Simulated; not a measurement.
# Bi2Zn2O6, PBE: a self-consistent calculation at fixed positions

Program: an electronic-structure code (development build), plane waves with its own PAW datasets. The cell is a known structure type with other elements put in, at an estimated volume. It was generated, and needn't be a real material.

## Input

Lengths are in Å, energies in eV and positions fractional. Keys for the starting density, mixing and convergence are left out.

```yaml
crystal:
  lattice:
    - [5.60392, 0.0, 0.0]
    - [-2.80196, 4.853145, 0.0]
    - [-2.80196, 1.617715, 4.647641]
  atoms:
    - { symbol: Bi, position: [0.0, 0.0, 0.0] }
    - { symbol: Bi, position: [0.5, 0.5, 0.5] }
    - { symbol: Zn, position: [0.22067, 0.77933, 0.66201] }
    - { symbol: Zn, position: [0.72067, 0.27933, 0.16201] }
    - { symbol: O, position: [0.40026, 0.06504, 0.85768] }
    - { symbol: O, position: [0.93496, 0.47754, 0.85768] }
    - { symbol: O, position: [0.52246, 0.59974, 0.85768] }
    - { symbol: O, position: [0.43496, 0.09974, 0.35768] }
    - { symbol: O, position: [0.02246, 0.56504, 0.35768] }
    - { symbol: O, position: [0.90026, 0.97754, 0.35768] }
kpoints:
  mp_grid: { grid: [4, 4, 4], shift: [0.0, 0.0, 0.5] }
magnetization:
  spin_polarized: false
scf:
  occupations: { method: fermi_dirac, width: 0.0167 }
  lower_state_search: "off"
hamiltonian:
  pseudopotentials: { kind: paw }
  xc: pbe
basis:
  ecutwfc: 420
```

## Result

- Free energy: -34830.5165 eV per cell, -3483.0516 eV per atom (its zero depends on the PAW datasets)
- Energy extrapolated to zero smearing: -34830.5096 eV per cell
- Valence electrons: 90
- k-points at the start of the run: 10
- Spin: not polarised

Electrons near each atom are the smooth valence density's integral over a sphere (radii in Å: Bi 1.40, Zn 1.40, O 0.95). The spheres may overlap, only waves up to 11 Å⁻¹ are summed, and the values aren't ionic charges.

| Atom | Electrons |
|---|---|
| Bi 1 | 12.62 |
| Bi 2 | 12.62 |
| Zn 3 | 11.92 |
| Zn 4 | 11.92 |
| O 5 | 5.61 |
| O 6 | 5.61 |
| O 7 | 5.61 |
| O 8 | 5.61 |
| O 9 | 5.61 |
| O 10 | 5.61 |

Long-wave Fourier components of the smooth valence density, as its integral over the cell times exp(-iG·r), in electrons:

| h k l | d, Å | Re | Im |
|---|---|---|---|
| 0 1 1 | 3.983 | -3.88 | -13.5 |
| 1 0 -1 | 3.983 | -3.88 | 13.5 |
| 1 -1 0 | 3.983 | -3.88 | -13.5 |
| 0 1 -1 | 2.831 | 22.3 | -4.81 |
| 1 0 1 | 2.831 | 22.3 | 4.81 |
| 1 -1 -2 | 2.831 | 22.3 | -4.81 |
| 1 1 0 | 2.802 | 21.2 | 0.00 |
| 1 -2 -1 | 2.802 | 21.2 | 0.00 |
| 2 -1 -1 | 2.802 | 21.2 | 0.00 |
| 1 1 1 | 2.400 | 8.38 | -6.70 |
| 1 -2 -2 | 2.400 | -8.38 | -6.70 |
| 2 -1 0 | 2.400 | -8.38 | 6.70 |
| 2 -1 -2 | 2.400 | 8.38 | 6.70 |
| 1 1 -1 | 2.400 | -8.38 | -6.70 |

This state isn't known to be the ground state.
